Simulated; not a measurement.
# Ba4H4I4, PBE: a self-consistent calculation at fixed positions

Program: an electronic-structure code (development build), plane waves with its own PAW datasets. The cell is strained, with displaced atoms. It was generated, and needn't be a real material.

## Input

Lengths are in Å, energies in eV and positions fractional. Keys for the starting density, mixing and convergence are left out.

```yaml
crystal:
  lattice:
    - [9.319722, 0.138584, -0.070652]
    - [0.069292, 4.948612, 0.013207]
    - [-0.057562, 0.02152, 8.143752]
  atoms:
    - { symbol: Ba, position: [0.991132, 0.473507, 0.213243] }
    - { symbol: Ba, position: [0.4909, 0.488782, 0.202867] }
    - { symbol: Ba, position: [0.238471, 0.995595, 0.829779] }
    - { symbol: Ba, position: [0.759609, 0.992918, 0.809324] }
    - { symbol: H, position: [2.5e-05, 0.003204, 0.015435] }
    - { symbol: H, position: [0.501511, 0.007195, 0.989935] }
    - { symbol: H, position: [0.22952, 0.511482, 0.992796] }
    - { symbol: H, position: [0.745638, 0.483934, 0.994045] }
    - { symbol: I, position: [0.005458, 0.475408, 0.676114] }
    - { symbol: I, position: [0.50588, 0.511322, 0.657571] }
    - { symbol: I, position: [0.250233, 0.015231, 0.339835] }
    - { symbol: I, position: [0.771521, 0.982798, 0.308198] }
kpoints:
  mp_grid: { grid: [2, 4, 3], shift: [0.5, 0.0, 0.0] }
magnetization:
  spin_polarized: false
scf:
  occupations: { method: fermi_dirac }
  lower_state_search: "off"
hamiltonian:
  pseudopotentials: { kind: paw }
  xc: pbe
basis:
  ecutwfc: 420
```

## Result

- Free energy: -53927.3045 eV per cell, -4493.9420 eV per atom (its zero depends on the PAW datasets)
- Energy extrapolated to zero smearing: -53927.3045 eV per cell
- Valence electrons: 112
- k-points at the start of the run: 12
- Spin: not polarised

Electrons near each atom are the smooth valence density's integral over a sphere (radii in Å: Ba 1.40, H 0.66, I 1.40). The spheres may overlap, only waves up to 11 Å⁻¹ are summed, and the values aren't ionic charges.

| Atom | Electrons |
|---|---|
| Ba 1 | 7.34 |
| Ba 2 | 7.29 |
| Ba 3 | 7.31 |
| Ba 4 | 7.30 |
| H 5 | 0.61 |
| H 6 | 0.60 |
| H 7 | 0.61 |
| H 8 | 0.60 |
| I 9 | 15.15 |
| I 10 | 15.12 |
| I 11 | 15.14 |
| I 12 | 15.16 |

Long-wave Fourier components of the smooth valence density, as its integral over the cell times exp(-iG·r), in electrons:

| h k l | d, Å | Re | Im |
|---|---|---|---|
| 1 0 0 | 9.316 | 3.39 | -0.09 |
| 0 0 1 | 8.143 | -14.1 | -1.69 |
| 1 0 -1 | 6.176 | 0.10 | 2.22 |
| 1 0 1 | 6.087 | 1.67 | 1.30 |
| 0 1 0 | 4.947 | 0.14 | -2.13 |
| 2 0 0 | 4.658 | 0.51 | 2.60 |
| 1 1 0 | 4.423 | -0.10 | -3.45 |
| 1 -1 0 | 4.318 | 5.18 | 3.05 |
| 0 1 1 | 4.239 | 2.78 | -24.4 |
| 0 1 -1 | 4.217 | 3.47 | 24.9 |
| 0 0 2 | 4.072 | -39.1 | 0.97 |
| 2 0 -1 | 4.069 | -9.10 | -24.6 |
| 2 0 1 | 4.018 | 2.85 | 23.6 |
| 1 1 -1 | 3.889 | -2.85 | 2.53 |

This state isn't known to be the ground state.
